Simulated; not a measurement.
# HCl, a composed functional: a self-consistent calculation at fixed positions

Program: an electronic-structure code (development build), plane waves with its own PAW datasets. The cell matches entry 9014578 of the Crystallography Open Database, at 1.008 times its volume per atom.

## Input

Lengths are in Å, energies in eV and positions fractional. Keys for the starting density, mixing and convergence are left out.

```yaml
crystal:
  lattice:
    - [0.0, 2.74796734, 2.74796734]
    - [2.74796734, 0.0, 2.74796734]
    - [2.74796734, 2.74796734, 0.0]
  atoms:
    - { symbol: H, position: [0.0, 0.0, 0.0] }
    - { symbol: Cl, position: [0.5, 0.5, 0.5] }
kpoints:
  mp_grid: { grid: [6, 6, 6], shift: [0.0, 0.0, 0.0] }
magnetization:
  spin_polarized: false
scf:
  occupations: { method: fermi_dirac }
hamiltonian:
  pseudopotentials: { kind: paw }
  xc:
    exchange: { pbe: { weight: 1.0, kappa: 0.655, mu: 0.2051 } }
    correlation: lyp
basis:
  ecutwfc: 420
```

## Result

- Free energy: -1089.7604 eV per cell, -544.8802 eV per atom (its zero depends on the PAW datasets)
- Energy extrapolated to zero smearing: -1089.7516 eV per cell
- Valence electrons: 8
- k-points at the start of the run: 16
- Spin: not polarised

Electrons near each atom are the smooth valence density's integral over a sphere (radii in Å: H 0.66, Cl 1.28). The spheres may overlap, only waves up to 11 Å⁻¹ are summed, and the values aren't ionic charges.

| Atom | Electrons |
|---|---|
| H 1 | 0.31 |
| Cl 2 | 5.91 |

Long-wave Fourier components of the smooth valence density, as its integral over the cell times exp(-iG·r), in electrons:

| h k l | d, Å | Re | Im |
|---|---|---|---|
| 0 0 1 | 3.173 | -3.24 | 0.00 |
| 0 1 0 | 3.173 | -3.24 | 0.00 |
| 1 0 0 | 3.173 | -3.24 | 0.00 |
| 1 1 1 | 3.173 | -3.24 | 0.00 |
| 0 1 1 | 2.748 | 3.35 | 0.00 |
| 1 0 1 | 2.748 | 3.35 | 0.00 |
| 1 1 0 | 2.748 | 3.35 | 0.00 |
| 0 1 -1 | 1.943 | 1.44 | 0.00 |
| 1 0 -1 | 1.943 | 1.44 | 0.00 |
| 1 1 2 | 1.943 | 1.44 | 0.00 |
| 1 2 1 | 1.943 | 1.44 | 0.00 |
| 1 -1 0 | 1.943 | 1.44 | 0.00 |
| 2 1 1 | 1.943 | 1.44 | 0.00 |
| 0 1 2 | 1.657 | -0.43 | 0.00 |

This state isn't known to be the ground state.
